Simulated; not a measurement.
# Ca4Cd2As4, PBE: a self-consistent calculation at fixed positions

Program: an electronic-structure code (development build), plane waves with its own PAW datasets. The cell is strained, with displaced atoms. It was generated, and needn't be a real material.

## Input

Lengths are in Å, energies in eV and positions fractional. Keys for the starting density, mixing and convergence are left out.

```yaml
crystal:
  lattice:
    - [4.267914, -0.001058, -0.03767]
    - [2.135979, -7.928654, -0.048256]
    - [0.062329, -0.02546, -6.942119]
  atoms:
    - { symbol: Ca, position: [0.306148, 0.39102, 0.440345] }
    - { symbol: Ca, position: [0.697039, 0.61113, 0.936343] }
    - { symbol: Ca, position: [0.479345, 0.056763, 0.769756] }
    - { symbol: Ca, position: [0.52599, 0.934773, 0.263732] }
    - { symbol: Cd, position: [0.087516, 0.800606, 0.608949] }
    - { symbol: Cd, position: [0.895063, 0.202781, 0.104568] }
    - { symbol: As, position: [0.056522, 0.870835, 0.98791] }
    - { symbol: As, position: [0.917421, 0.125718, 0.490287] }
    - { symbol: As, position: [0.304664, 0.361465, 0.998029] }
    - { symbol: As, position: [0.668812, 0.648893, 0.500727] }
kpoints:
  mp_grid: { grid: [5, 3, 3], shift: [0.5, 0.0, 0.0] }
magnetization:
  spin_polarized: false
scf:
  occupations: { method: fermi_dirac }
  lower_state_search: "off"
hamiltonian:
  pseudopotentials: { kind: paw }
  xc: pbe
basis:
  ecutwfc: 420
```

## Result

- Free energy: -43209.7668 eV per cell, -4320.9767 eV per atom (its zero depends on the PAW datasets)
- Energy extrapolated to zero smearing: -43209.7666 eV per cell
- Valence electrons: 140
- k-points at the start of the run: 23
- Spin: not polarised

Electrons near each atom are the smooth valence density's integral over a sphere (radii in Å: Ca 1.40, Cd 1.40, As 1.40). The spheres may overlap, only waves up to 11 Å⁻¹ are summed, and the values aren't ionic charges.

| Atom | Electrons |
|---|---|
| Ca 1 | 8.43 |
| Ca 2 | 8.46 |
| Ca 3 | 8.56 |
| Ca 4 | 8.57 |
| Cd 5 | 18.96 |
| Cd 6 | 18.92 |
| As 7 | 14.23 |
| As 8 | 14.21 |
| As 9 | 14.21 |
| As 10 | 14.24 |

Long-wave Fourier components of the smooth valence density, as its integral over the cell times exp(-iG·r), in electrons:

| h k l | d, Å | Re | Im |
|---|---|---|---|
| 0 1 0 | 7.928 | 16.3 | 1.19 |
| 0 0 1 | 6.941 | 0.54 | 1.01 |
| 0 1 1 | 5.242 | -20.2 | -18.6 |
| 0 1 -1 | 5.203 | 18.8 | -19.2 |
| 1 1 0 | 4.121 | 18.1 | 2.59 |
| 1 0 0 | 4.120 | 19.4 | 2.70 |
| 0 2 0 | 3.964 | -19.4 | 1.37 |
| 1 1 1 | 3.574 | -11.7 | 2.59 |
| 1 0 1 | 3.567 | 10.3 | -4.82 |
| 1 0 -1 | 3.520 | -6.57 | -6.68 |
| 1 1 -1 | 3.514 | 8.96 | 3.27 |
| 0 0 2 | 3.471 | 47.4 | -14.0 |
| 0 2 1 | 3.453 | 1.66 | 18.3 |
| 0 2 -1 | 3.431 | -0.66 | 17.7 |

This state isn't known to be the ground state.
